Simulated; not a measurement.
# Cs4Si2P4, a composed functional: a self-consistent calculation at fixed positions

Program: an electronic-structure code (development build), plane waves with its own PAW datasets. The cell is a slab in vacuum. It was generated, and needn't be a real material.

## Input

Lengths are in Å, energies in eV and positions fractional. Keys for the starting density, mixing and convergence are left out.

```yaml
crystal:
  lattice:
    - [11.909568, 0.0, 0.0]
    - [-0.594549, 8.276712, 0.0]
    - [0.0, 0.0, 18.62840231]
  atoms:
    - { symbol: Cs, position: [0.525246, 0.175079, 0.4901607] }
    - { symbol: Cs, position: [0.866197, 0.133868, 0.49665628] }
    - { symbol: Cs, position: [0.244766, 0.855349, 0.52230568] }
    - { symbol: Cs, position: [0.13513, 0.418267, 0.47307016] }
    - { symbol: Si, position: [0.574716, 0.594908, 0.45629249] }
    - { symbol: Si, position: [0.802977, 0.717724, 0.52168999] }
    - { symbol: P, position: [0.669985, 0.849734, 0.46278234] }
    - { symbol: P, position: [0.719143, 0.46251, 0.54370751] }
    - { symbol: P, position: [0.417006, 0.560983, 0.47449199] }
    - { symbol: P, position: [0.991308, 0.749463, 0.51721332] }
kpoints:
  mp_grid: { grid: [2, 2, 1], shift: [0.5, 0.0, 0.0] }
magnetization:
  spin_polarized: false
scf:
  occupations: { method: fermi_dirac, width: 0.1194 }
  lower_state_search: "off"
hamiltonian:
  pseudopotentials: { kind: paw }
  xc:
    exchange: { pbe: { weight: 1.0, kappa: 0.841, mu: 0.2456 } }
    correlation: lyp
efield:
  axis: 3
  dipole_correction: true
basis:
  ecutwfc: 420
```

## Result

- Free energy: -27096.9062 eV per cell, -2709.6906 eV per atom (its zero depends on the PAW datasets)
- Energy extrapolated to zero smearing: -27096.8312 eV per cell
- Valence electrons: 64
- k-points at the start of the run: 2
- Spin: not polarised

Electrons near each atom are the smooth valence density's integral over a sphere (radii in Å: Cs 1.40, Si 1.40, P 1.39). The spheres may overlap, only waves up to 11 Å⁻¹ are summed, and the values aren't ionic charges.

| Atom | Electrons |
|---|---|
| Cs 1 | 6.68 |
| Cs 2 | 6.68 |
| Cs 3 | 6.68 |
| Cs 4 | 6.66 |
| Si 5 | 3.63 |
| Si 6 | 3.39 |
| P 7 | 4.53 |
| P 8 | 4.33 |
| P 9 | 4.71 |
| P 10 | 4.39 |

Long-wave Fourier components of the smooth valence density, as its integral over the cell times exp(-iG·r), in electrons:

| h k l | d, Å | Re | Im |
|---|---|---|---|
| 0 0 1 | 18.628 | -61.2 | -1.52 |
| 1 0 0 | 11.879 | -1.68 | 5.33 |
| 1 0 1 | 10.016 | 0.97 | -2.82 |
| 1 0 -1 | 10.016 | 1.93 | -7.00 |
| 0 0 2 | 9.314 | 53.7 | 2.73 |
| 0 1 0 | 8.277 | -3.23 | 4.46 |
| 0 1 1 | 7.564 | 1.93 | -3.25 |
| 0 1 -1 | 7.564 | 3.67 | -4.86 |
| 1 0 2 | 7.330 | -0.05 | 0.14 |
| 1 0 -2 | 7.330 | -1.68 | 7.50 |
| 1 -1 0 | 7.031 | -1.21 | 0.99 |
| 1 -1 1 | 6.578 | 6.36 | -2.57 |
| 1 -1 -1 | 6.578 | -3.57 | 0.60 |
| 1 1 0 | 6.574 | 4.08 | 4.27 |

This state isn't known to be the ground state.
